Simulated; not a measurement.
# Cs2FeF6Na, PBE: a self-consistent calculation at fixed positions

Program: an electronic-structure code (development build), plane waves with its own PAW datasets. The cell is a known structure type with other elements put in, then strained and with its atoms displaced. It was generated, and needn't be a real material.

## Input

Lengths are in Å, energies in eV and positions fractional. Keys for the starting density, mixing and convergence are left out.

```yaml
crystal:
  lattice:
    - [-0.006125, 4.705649, 4.510509]
    - [4.442765, -0.007306, 4.511689]
    - [4.331879, 4.595944, 0.10358]
  atoms:
    - { symbol: Cs, position: [0.772345, 0.775172, 0.734532] }
    - { symbol: Cs, position: [0.254927, 0.229658, 0.258699] }
    - { symbol: Fe, position: [0.983426, 0.005077, 0.02397] }
    - { symbol: F, position: [0.761072, 0.807046, 0.20099] }
    - { symbol: F, position: [0.259214, 0.22173, 0.756688] }
    - { symbol: F, position: [0.218381, 0.801362, 0.75981] }
    - { symbol: F, position: [0.754178, 0.212403, 0.254352] }
    - { symbol: F, position: [0.785671, 0.244137, 0.757658] }
    - { symbol: F, position: [0.219364, 0.770353, 0.212673] }
    - { symbol: Na, position: [0.504602, 0.496688, 0.489959] }
kpoints:
  mp_grid: { grid: [4, 4, 4], shift: [0.0, 0.5, 0.5] }
magnetization:
  spin_polarized: false
scf:
  occupations: { method: fermi_dirac }
  lower_state_search: "off"
hamiltonian:
  pseudopotentials: { kind: paw }
  xc: pbe
basis:
  ecutwfc: 420
```

## Result

- Free energy: -22165.7422 eV per cell, -2216.5742 eV per atom (its zero depends on the PAW datasets)
- Energy extrapolated to zero smearing: -22165.6079 eV per cell
- Valence electrons: 85
- k-points at the start of the run: 32
- Spin: not polarised

Electrons near each atom are the smooth valence density's integral over a sphere (radii in Å: Cs 1.40, Fe 1.40, F 0.96, Na 1.40). The spheres may overlap, only waves up to 11 Å⁻¹ are summed, and the values aren't ionic charges.

| Atom | Electrons |
|---|---|
| Cs 1 | 6.70 |
| Cs 2 | 6.70 |
| Fe 3 | 15.70 |
| F 4 | 6.68 |
| F 5 | 6.64 |
| F 6 | 6.65 |
| F 7 | 6.68 |
| F 8 | 6.64 |
| F 9 | 6.65 |
| Na 10 | 8.23 |

Long-wave Fourier components of the smooth valence density, as the integral over the cell of the density times exp(-iG·r), in electrons:

| h k l | d, Å | Re | Im |
|---|---|---|---|
| 0 1 0 | 5.241 | 15.9 | -1.22 |
| 1 0 0 | 5.232 | 10.9 | 1.61 |
| 1 1 1 | 5.228 | 11.7 | -1.30 |
| 0 0 1 | 5.068 | 9.23 | -1.95 |
| 1 0 1 | 4.652 | 23.4 | 0.80 |
| 1 1 0 | 4.457 | 23.4 | 3.60 |
| 0 1 1 | 4.388 | 23.2 | 0.39 |
| 2 1 1 | 3.256 | 15.1 | 1.14 |
| 1 -1 0 | 3.235 | 14.8 | -0.67 |
| 0 1 -1 | 3.182 | 14.8 | 4.69 |
| 1 2 1 | 3.166 | 15.1 | 0.14 |
| 1 1 2 | 3.151 | 14.3 | -1.72 |
| 1 0 -1 | 3.090 | 13.3 | 1.09 |
| 2 0 1 | 2.811 | -1.05 | 0.53 |

This state isn't known to be the ground state. Spin polarisation was switched off, and a magnetic state may lie much lower.
